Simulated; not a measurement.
# Pb6Ho2, PBE +U: a self-consistent calculation at fixed positions

Program: an electronic-structure code (development build), plane waves with its own PAW datasets. The cell is disordered. It was generated, and needn't be a real material.

## Input

Lengths are in Å, energies in eV and positions fractional. Keys for the starting density, mixing and convergence are left out.

```yaml
crystal:
  lattice:
    - [6.286454, -0.120609, 1.300487]
    - [0.218916, 5.793427, -0.362428]
    - [-0.113482, 0.29774, 6.080609]
  atoms:
    - { symbol: Pb, position: [0.386878, 0.493533, 0.105639] }
    - { symbol: Pb, position: [0.966238, 0.422366, 0.368672] }
    - { symbol: Pb, position: [0.322583, 0.824282, 0.767168] }
    - { symbol: Pb, position: [0.836391, 0.906206, 0.375278] }
    - { symbol: Pb, position: [0.477813, 0.006294, 0.157138] }
    - { symbol: Pb, position: [0.001777, 0.168043, 0.947844] }
    - { symbol: Ho, position: [0.834995, 0.668072, 0.847011] }
    - { symbol: Ho, position: [0.485897, 0.320784, 0.59415] }
kpoints:
  mp_grid: { grid: [3, 3, 3], shift: [0.5, 0.5, 0.5] }
magnetization:
  spin_polarized: false
scf:
  occupations: { method: fermi_dirac }
hamiltonian:
  pseudopotentials: { kind: paw }
  xc: pbe
  hubbard:
    projectors: all-electron-ortho-atomic
    sites: [{ species: Ho, l: f, u_eff: 5.4 }]
basis:
  ecutwfc: 420
```

## Result

- Free energy: -94066.9313 eV per cell, -11758.3664 eV per atom (its zero depends on the PAW datasets)
- Energy extrapolated to zero smearing: -94066.7644 eV per cell
- Valence electrons: 126
- k-points at the start of the run: 14
- Spin: not polarised

Electrons near each atom are the smooth valence density's integral over a sphere (radii in Å: Pb 1.40, Ho 1.40). The spheres may overlap, only waves up to 11 Å⁻¹ are summed, and the values aren't ionic charges.

| Atom | Electrons |
|---|---|
| Pb 1 | 12.22 |
| Pb 2 | 12.20 |
| Pb 3 | 12.21 |
| Pb 4 | 12.16 |
| Pb 5 | 12.19 |
| Pb 6 | 12.17 |
| Ho 7 | 18.97 |
| Ho 8 | 18.95 |

Eigenvalues of the Hubbard occupation matrices (for one spin):

- Ho 7 4f: 0.00 0.35 1.00 1.00 1.00 1.00 1.00
- Ho 8 4f: 0.00 0.36 1.00 1.00 1.00 1.00 1.00

Long-wave Fourier components of the smooth valence density, as its integral over the cell times exp(-iG·r), in electrons:

| h k l | d, Å | Re | Im |
|---|---|---|---|
| 1 0 0 | 6.312 | -5.40 | 6.81 |
| 0 0 1 | 5.985 | 7.01 | 6.83 |
| 0 1 0 | 5.808 | -6.46 | -0.20 |
| 1 0 1 | 4.805 | 6.47 | -7.05 |
| 1 1 0 | 4.292 | -10.6 | 8.36 |
| 1 -1 0 | 4.256 | 8.93 | -8.39 |
| 0 1 -1 | 4.201 | 13.6 | 17.8 |
| 0 1 1 | 4.136 | -5.45 | 5.78 |
| 1 0 -1 | 3.993 | 5.19 | -3.50 |
| 1 -1 1 | 3.713 | 24.6 | 16.7 |
| 1 1 1 | 3.691 | 3.36 | -12.0 |
| 1 1 -1 | 3.315 | -9.11 | -22.1 |
| 1 -1 -1 | 3.267 | -18.9 | 2.60 |
| 2 0 0 | 3.156 | 22.4 | 41.0 |

A later search on this cell and these settings reached a state 1.3 meV per atom lower, so the state above isn't the ground state.
